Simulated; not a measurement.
# Au, a composed functional: a self-consistent calculation at fixed positions

Program: an electronic-structure code (development build), plane waves with its own PAW datasets. The cell matches entry 9012953 of the Crystallography Open Database, at 1.043 times its volume per atom.

## Input

Lengths are in Å, energies in eV and positions fractional. Keys for the starting density, mixing and convergence are left out.

```yaml
crystal:
  lattice:
    - [0.0, 2.06386595, 2.06386595]
    - [2.06386595, 0.0, 2.06386595]
    - [2.06386595, 2.06386595, 0.0]
  atoms:
    - { symbol: Au, position: [0.0, 0.0, 0.0] }
kpoints:
  mp_grid: { grid: [7, 7, 7], shift: [0.0, 0.0, 0.0] }
magnetization:
  spin_polarized: false
scf:
  occupations: { method: fermi_dirac }
  lower_state_search: "off"
hamiltonian:
  pseudopotentials: { kind: paw }
  xc:
    exchange: { pbe: { weight: 1.0, kappa: 0.913, mu: 0.2656 } }
    correlation: pbe
basis:
  ecutwfc: 420
```

## Result

- Free energy: -13226.3903 eV per cell, -13226.3903 eV per atom (its zero depends on the PAW datasets)
- Energy extrapolated to zero smearing: -13226.3887 eV per cell
- Valence electrons: 19
- k-points at the start of the run: 20
- Spin: not polarised

Electrons near each atom are the smooth valence density's integral over a sphere (radii in Å: Au 1.40). The spheres may overlap, only waves up to 11 Å⁻¹ are summed, and the values aren't ionic charges.

| Atom | Electrons |
|---|---|
| Au 1 | 17.84 |

Long-wave Fourier components of the smooth valence density, as its integral over the cell times exp(-iG·r), in electrons:

| h k l | d, Å | Re | Im |
|---|---|---|---|
| 0 0 1 | 2.383 | 9.15 | 0.00 |
| 0 1 0 | 2.383 | 9.15 | 0.00 |
| 1 0 0 | 2.383 | 9.15 | 0.00 |
| 1 1 1 | 2.383 | 9.15 | 0.00 |
| 0 1 1 | 2.064 | 7.45 | 0.00 |
| 1 0 1 | 2.064 | 7.45 | 0.00 |
| 1 1 0 | 2.064 | 7.45 | 0.00 |
| 0 1 -1 | 1.459 | 3.51 | 0.00 |
| 1 0 -1 | 1.459 | 3.51 | 0.00 |
| 1 1 2 | 1.459 | 3.51 | 0.00 |
| 1 2 1 | 1.459 | 3.51 | 0.00 |
| 1 -1 0 | 1.459 | 3.51 | 0.00 |
| 2 1 1 | 1.459 | 3.51 | 0.00 |
| 0 1 2 | 1.245 | 2.00 | 0.00 |

This state isn't known to be the ground state.
